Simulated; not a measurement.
# Cu2Na2Te2, a composed functional: a self-consistent calculation at fixed positions

Program: an electronic-structure code (development build), plane waves with its own PAW datasets. The cell is strained, with displaced atoms. It was generated, and needn't be a real material.

## Input

Lengths are in Å, energies in eV and positions fractional. Keys for the starting density, mixing and convergence are left out.

```yaml
crystal:
  lattice:
    - [4.265287, 0.025569, 0.05528]
    - [0.025569, 4.367097, -0.061242]
    - [0.089735, -0.099414, 7.205077]
  atoms:
    - { symbol: Cu, position: [0.767956, 0.262676, 0.505955] }
    - { symbol: Cu, position: [0.19604, 0.785936, 0.509526] }
    - { symbol: Na, position: [0.291574, 0.285497, 0.157816] }
    - { symbol: Na, position: [0.771355, 0.720191, 0.81652] }
    - { symbol: Te, position: [0.279072, 0.255533, 0.711012] }
    - { symbol: Te, position: [0.697964, 0.768957, 0.265764] }
kpoints:
  mp_grid: { grid: [4, 4, 3], shift: [0.0, 0.5, 0.5] }
magnetization:
  spin_polarized: false
scf:
  occupations: { method: fermi_dirac }
  lower_state_search: "off"
hamiltonian:
  pseudopotentials: { kind: paw }
  xc: { exchange: { slater: 0.19, pbe: 0.81 }, correlation: pbe }
basis:
  ecutwfc: 420
```

## Result

- Free energy: -30054.5066 eV per cell, -5009.0844 eV per atom (its zero depends on the PAW datasets)
- Energy extrapolated to zero smearing: -30054.5064 eV per cell
- Valence electrons: 88
- k-points at the start of the run: 24
- Spin: not polarised

Electrons near each atom are the smooth valence density's integral over a sphere (radii in Å: Cu 1.40, Na 1.40, Te 1.40). The spheres may overlap, only waves up to 11 Å⁻¹ are summed, and the values aren't ionic charges.

| Atom | Electrons |
|---|---|
| Cu 1 | 18.51 |
| Cu 2 | 18.50 |
| Na 3 | 8.29 |
| Na 4 | 8.31 |
| Te 5 | 14.28 |
| Te 6 | 14.18 |

Long-wave Fourier components of the smooth valence density, as the integral over the cell of the density times exp(-iG·r), in electrons:

| h k l | d, Å | Re | Im |
|---|---|---|---|
| 0 0 1 | 7.201 | -33.0 | 2.00 |
| 0 1 0 | 4.366 | 0.34 | -0.37 |
| 1 0 0 | 4.264 | 0.36 | 0.60 |
| 0 1 -1 | 3.780 | -13.0 | 2.44 |
| 1 0 1 | 3.711 | 2.21 | 4.30 |
| 0 1 1 | 3.688 | 5.26 | -0.42 |
| 1 0 -1 | 3.628 | -15.6 | -4.53 |
| 0 0 2 | 3.601 | 3.21 | -7.31 |
| 1 1 0 | 3.069 | -2.27 | 1.70 |
| 1 -1 0 | 3.032 | 3.91 | -7.05 |
| 1 -1 1 | 2.833 | 36.5 | 5.60 |
| 1 1 -1 | 2.825 | -29.9 | 1.86 |
| 1 1 1 | 2.822 | -31.6 | 2.82 |
| 0 1 -2 | 2.817 | 18.4 | -3.39 |

This state isn't known to be the ground state.
